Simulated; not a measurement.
# CuZr2As3, r2SCAN with spin-orbit coupling: a self-consistent calculation at fixed positions

Program: an electronic-structure code (development build), plane waves with its own PAW datasets. The cell is a known structure type with other elements put in, then strained and with its atoms displaced. It was generated, and needn't be a real material.

## Input

Lengths are in Å, energies in eV and positions fractional. Keys for the starting density, mixing and convergence are left out.

```yaml
crystal:
  lattice:
    - [3.926624, 0.020564, 0.097404]
    - [0.020564, 3.758738, 0.008713]
    - [0.214987, 0.019231, 8.051883]
  atoms:
    - { symbol: Cu, position: [0.069046, 0.990686, 0.999131], spin: 1, spin_axis: [0.02669, 0.00239, 0.99964] }
    - { symbol: Zr, position: [0.971933, 0.501698, 0.751337] }
    - { symbol: Zr, position: [0.523226, 0.964694, 0.27339] }
    - { symbol: As, position: [0.411934, 0.472843, 0.987732] }
    - { symbol: As, position: [0.974459, 0.522054, 0.389456] }
    - { symbol: As, position: [0.52649, 0.022108, 0.620577] }
kpoints:
  mp_grid: { grid: [5, 5, 3], shift: [0.5, 0.0, 0.0] }
magnetization:
  noncollinear: true
  spin_orbit: true
scf:
  occupations: { method: fermi_dirac }
hamiltonian:
  pseudopotentials: { kind: paw_fr }
  xc: r2scan
basis:
  ecutwfc: 500
```

## Result

- Free energy: -29597.9964 eV per cell, -4932.9994 eV per atom (its zero depends on the PAW datasets)
- Energy extrapolated to zero smearing: -29597.9620 eV per cell
- Valence electrons: 88
- k-points at the start of the run: 75
- Spin: spinor wavefunctions, with every site's spin moment under 0.01 μB

Electrons near each atom are the smooth valence density's integral over a sphere (radii in Å: Cu 1.40, Zr 1.40, As 1.40). The spheres may overlap, only waves up to 11 Å⁻¹ are summed, and the values aren't ionic charges.

| Atom | Electrons |
|---|---|
| Cu 1 | 18.78 |
| Zr 2 | 9.96 |
| Zr 3 | 9.88 |
| As 4 | 14.35 |
| As 5 | 14.16 |
| As 6 | 14.12 |

Long-wave Fourier components of the smooth valence density, as its integral over the cell times exp(-iG·r), in electrons:

| h k l | d, Å | Re | Im |
|---|---|---|---|
| 0 0 1 | 8.044 | 9.70 | 1.99 |
| 0 0 2 | 4.022 | 15.5 | 4.25 |
| 1 0 0 | 3.922 | 4.63 | -6.67 |
| 0 1 0 | 3.759 | 4.28 | 0.68 |
| 1 0 1 | 3.599 | 5.42 | -16.9 |
| 1 0 -1 | 3.456 | 5.17 | -13.4 |
| 0 1 1 | 3.411 | 7.56 | -0.77 |
| 0 1 -1 | 3.400 | 0.46 | -1.72 |
| 1 0 2 | 2.883 | 6.37 | 4.04 |
| 0 1 2 | 2.752 | 1.16 | -20.3 |
| 0 1 -2 | 2.740 | 6.65 | 16.7 |
| 1 0 -2 | 2.739 | 5.00 | -28.1 |
| 1 1 0 | 2.728 | -8.73 | 2.47 |
| 1 -1 0 | 2.700 | -7.21 | -4.68 |

This state isn't known to be the ground state.
